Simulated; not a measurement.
# Te4Au2Cl2, CAM-B3LYP: a self-consistent calculation at fixed positions

Program: an electronic-structure code (development build), plane waves with its own PAW datasets. The cell matches entry 1510090 of the Crystallography Open Database, at 1.022 times its volume per atom.

## Input

Lengths are in Å, energies in eV and positions fractional. Keys for the starting density, mixing and convergence are left out.

```yaml
crystal:
  lattice:
    - [4.049387, 0.0, 0.0]
    - [2.024693, -5.976875, 0.0]
    - [0.0, 0.0, -8.837132]
  atoms:
    - { symbol: Te, position: [0.61077, 0.77846, 0.94839] }
    - { symbol: Te, position: [0.38923, 0.22154, 0.44839] }
    - { symbol: Te, position: [0.38923, 0.22154, 0.05161] }
    - { symbol: Te, position: [0.61077, 0.77846, 0.55161] }
    - { symbol: Au, position: [0.08659, 0.82682, 0.75] }
    - { symbol: Au, position: [0.91341, 0.17318, 0.25] }
    - { symbol: Cl, position: [0.8391, 0.3218, 0.75] }
    - { symbol: Cl, position: [0.1609, 0.6782, 0.25] }
kpoints:
  mp_grid: { grid: [3, 2, 1], shift: [0, 0, 0] }
magnetization:
  spin_polarized: false
scf:
  occupations: { method: fermi_dirac, width: 0.0315 }
hamiltonian:
  pseudopotentials: { kind: paw }
  xc: cam_b3lyp
basis:
  ecutwfc: 420
```

## Result

The hybrid ran on the mesh above. Its free energy and density were then corrected to a 5×3×2 mesh, by adding the change that a BLYP run showed between the two meshes.

- Free energy: -56542.3774 eV per cell, -7067.7972 eV per atom (its zero depends on the PAW datasets)
- Valence electrons: 116
- k-points at the start of the run: 4
- Spin: not polarised

Electrons near each atom are the smooth valence density's integral over a sphere (radii in Å: Te 1.40, Au 1.40, Cl 1.28). The spheres may overlap, only waves up to 11 Å⁻¹ are summed, and the values aren't ionic charges.

| Atom | Electrons |
|---|---|
| Te 1 | 14.03 |
| Te 2 | 14.03 |
| Te 3 | 14.03 |
| Te 4 | 14.03 |
| Au 5 | 17.90 |
| Au 6 | 17.90 |
| Cl 7 | 6.21 |
| Cl 8 | 6.21 |

Long-wave Fourier components of the smooth valence density, as its integral over the cell times exp(-iG·r), in electrons:

| h k l | d, Å | Re | Im |
|---|---|---|---|
| 0 1 0 | 5.977 | 19.8 | 0.00 |
| 0 1 1 | 4.951 | -33.6 | 0.00 |
| 0 1 -1 | 4.951 | 33.6 | 0.00 |
| 0 0 2 | 4.419 | -2.08 | 0.00 |
| 1 0 0 | 3.835 | -5.46 | 0.00 |
| 1 1 0 | 3.835 | -5.46 | 0.00 |
| 0 1 2 | 3.553 | -2.51 | 0.00 |
| 0 1 -2 | 3.553 | -2.51 | 0.00 |
| 1 1 1 | 3.518 | 2.13 | 0.00 |
| 1 1 -1 | 3.518 | -2.13 | 0.00 |
| 1 0 1 | 3.518 | -2.13 | 0.00 |
| 1 0 -1 | 3.518 | 2.13 | 0.00 |
| 0 2 0 | 2.988 | -52.7 | 0.00 |
| 1 0 2 | 2.896 | -45.1 | 0.00 |

This state isn't known to be the ground state.
